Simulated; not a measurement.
# Cs2NaVCl6, revPBE0: a self-consistent calculation at fixed positions

Program: an electronic-structure code (development build), plane waves with its own PAW datasets. The cell matches entry 4514492 of the Crystallography Open Database, at 0.999 times its volume per atom.

## Input

Lengths are in Å, energies in eV and positions fractional. Keys for the starting density, mixing and convergence are left out.

```yaml
crystal:
  lattice:
    - [0.0, 5.172355, 5.172355]
    - [5.172355, 0.0, 5.172355]
    - [5.172355, 5.172355, 0.0]
  atoms:
    - { symbol: Cs, position: [0.25, 0.25, 0.25] }
    - { symbol: Cs, position: [0.75, 0.75, 0.75] }
    - { symbol: Na, position: [0.5, 0.5, 0.5] }
    - { symbol: V, position: [0.0, 0.0, 0.0] }
    - { symbol: Cl, position: [0.23135, 0.76865, 0.76865] }
    - { symbol: Cl, position: [0.76865, 0.23135, 0.76865] }
    - { symbol: Cl, position: [0.76865, 0.23135, 0.23135] }
    - { symbol: Cl, position: [0.23135, 0.76865, 0.23135] }
    - { symbol: Cl, position: [0.76865, 0.76865, 0.23135] }
    - { symbol: Cl, position: [0.23135, 0.23135, 0.76865] }
kpoints:
  mp_grid: { grid: [2, 2, 2], shift: [0, 0, 0] }
magnetization:
  spin_polarized: false
scf:
  occupations: { method: fermi_dirac, width: 0.0888 }
hamiltonian:
  pseudopotentials: { kind: paw }
  xc: revpbe0
basis:
  ecutwfc: 420
```

## Result

The hybrid ran on the mesh above. Its free energy and density were then corrected to a 3×3×3 mesh, by adding the change that a revPBE run showed between the two meshes.

- Free energy: -22271.5701 eV per cell, -2227.1570 eV per atom (its zero depends on the PAW datasets)
- Valence electrons: 82
- k-points at the start of the run: 3
- Spin: not polarised

Electrons near each atom are the smooth valence density's integral over a sphere (radii in Å: Cs 1.40, Na 1.40, V 1.40, Cl 1.28). The spheres may overlap, only waves up to 11 Å⁻¹ are summed, and the values aren't ionic charges.

| Atom | Electrons |
|---|---|
| Cs 1 | 6.70 |
| Cs 2 | 6.70 |
| Na 3 | 8.23 |
| V 4 | 12.02 |
| Cl 5 | 6.28 |
| Cl 6 | 6.28 |
| Cl 7 | 6.28 |
| Cl 8 | 6.28 |
| Cl 9 | 6.28 |
| Cl 10 | 6.28 |

Long-wave Fourier components of the smooth valence density, as its integral over the cell times exp(-iG·r), in electrons:

| h k l | d, Å | Re | Im |
|---|---|---|---|
| 0 0 1 | 5.973 | 7.38 | 0.00 |
| 0 1 0 | 5.973 | 7.38 | 0.00 |
| 1 0 0 | 5.973 | 7.38 | 0.00 |
| 1 1 1 | 5.973 | 7.38 | 0.00 |
| 0 1 1 | 5.172 | 18.2 | 0.00 |
| 1 0 1 | 5.172 | 18.2 | 0.00 |
| 1 1 0 | 5.172 | 18.2 | 0.00 |
| 0 1 -1 | 3.657 | 16.2 | 0.00 |
| 1 0 -1 | 3.657 | 16.2 | 0.00 |
| 1 1 2 | 3.657 | 16.2 | 0.00 |
| 1 2 1 | 3.657 | 16.2 | 0.00 |
| 1 -1 0 | 3.657 | 16.2 | 0.00 |
| 2 1 1 | 3.657 | 16.2 | 0.00 |
| 0 1 2 | 3.119 | 0.81 | 0.00 |

This state isn't known to be the ground state.
